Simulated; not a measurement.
# Cu2N4Br4, a composed functional +U: a self-consistent calculation at fixed positions

Program: an electronic-structure code (development build), plane waves with its own PAW datasets. The cell is a known structure type with other elements put in, at an estimated volume. It was generated, and needn't be a real material.

## Input

Lengths are in Å, energies in eV and positions fractional. Keys for the starting density, mixing and convergence are left out.

```yaml
crystal:
  lattice:
    - [8.20638746, 0.0, 0.0]
    - [0.0, 8.20638746, 0.0]
    - [0.0, 0.0, -3.96402135]
  atoms:
    - { symbol: Cu, position: [0.0, 0.0, 0.0], spin: 1.0 }
    - { symbol: Cu, position: [0.5, 0.5, 0.0], spin: 1.0 }
    - { symbol: "N", position: [0.0, 0.25, 0.0] }
    - { symbol: "N", position: [0.5, 0.75, 0.0] }
    - { symbol: "N", position: [0.0, 0.75, 0.0] }
    - { symbol: "N", position: [0.5, 0.25, 0.0] }
    - { symbol: Br, position: [0.233, 0.0, 0.5] }
    - { symbol: Br, position: [0.733, 0.5, 0.5] }
    - { symbol: Br, position: [0.267, 0.5, 0.5] }
    - { symbol: Br, position: [0.767, 0.0, 0.5] }
kpoints:
  mp_grid: { grid: [3, 3, 5], shift: [0.0, 0.0, 0.5] }
magnetization:
  spin_polarized: true
scf:
  occupations: { method: fermi_dirac }
hamiltonian:
  pseudopotentials: { kind: paw }
  xc:
    exchange: { pbe: { weight: 1.0, kappa: 0.992, mu: 0.1716 } }
    correlation: { pbe: 1.0 }
  hubbard:
    projectors: all-electron-ortho-atomic
    sites: [{ species: Cu, l: d, u: 3.51, j: 0.5 }]
basis:
  ecutwfc: 420
```

## Result

- Free energy: -25751.6224 eV per cell, -2575.1622 eV per atom (its zero depends on the PAW datasets)
- Energy extrapolated to zero smearing: -25751.4496 eV per cell
- Valence electrons: 86
- k-points at the start of the run: 23 (the crystal's symmetry wasn't imposed)
- Spin: collinear
- Total spin moment of the cell: about 0.9 μB

Electrons near each atom are the smooth valence density's integral over a sphere (radii in Å: Cu 1.40, N 1.02, Br 1.40). The spheres may overlap, only waves up to 11 Å⁻¹ are summed, and the values aren't ionic charges. The spin moments are the program's own, from other spheres that don't overlap.

| Atom | Electrons | Spin moment, μB |
|---|---|---|
| Cu 1 | 18.35 | 0.09 |
| Cu 2 | 18.35 | 0.09 |
| N 3 | 4.15 | 1.86 |
| N 4 | 4.15 | -1.85 |
| N 5 | 4.15 | -1.85 |
| N 6 | 4.15 | 1.86 |
| Br 7 | 5.84 | 0.14 |
| Br 8 | 5.84 | 0.14 |
| Br 9 | 5.84 | 0.14 |
| Br 10 | 5.84 | 0.14 |

Long-wave Fourier components of the smooth valence density, as its integral over the cell times exp(-iG·r), in electrons:

| h k l | d, Å | Re | Im |
|---|---|---|---|
| 1 1 0 | 5.803 | 37.1 | 0.00 |
| 1 -1 0 | 5.803 | 37.1 | 0.00 |
| 0 2 0 | 4.103 | 33.7 | 0.00 |
| 2 0 0 | 4.103 | 31.1 | 0.00 |
| 0 0 1 | 3.964 | 30.6 | 0.00 |
| 1 1 1 | 3.273 | 28.5 | 0.00 |
| 1 1 -1 | 3.273 | 28.5 | 0.00 |
| 1 -1 1 | 3.273 | 28.5 | 0.00 |
| 1 -1 -1 | 3.273 | 28.5 | 0.00 |
| 2 2 0 | 2.901 | 6.10 | 0.00 |
| 2 -2 0 | 2.901 | 6.10 | 0.00 |
| 0 2 1 | 2.851 | 6.13 | 0.00 |
| 0 2 -1 | 2.851 | 6.13 | 0.00 |
| 2 0 1 | 2.851 | 50.4 | 0.00 |

This state isn't known to be the ground state.
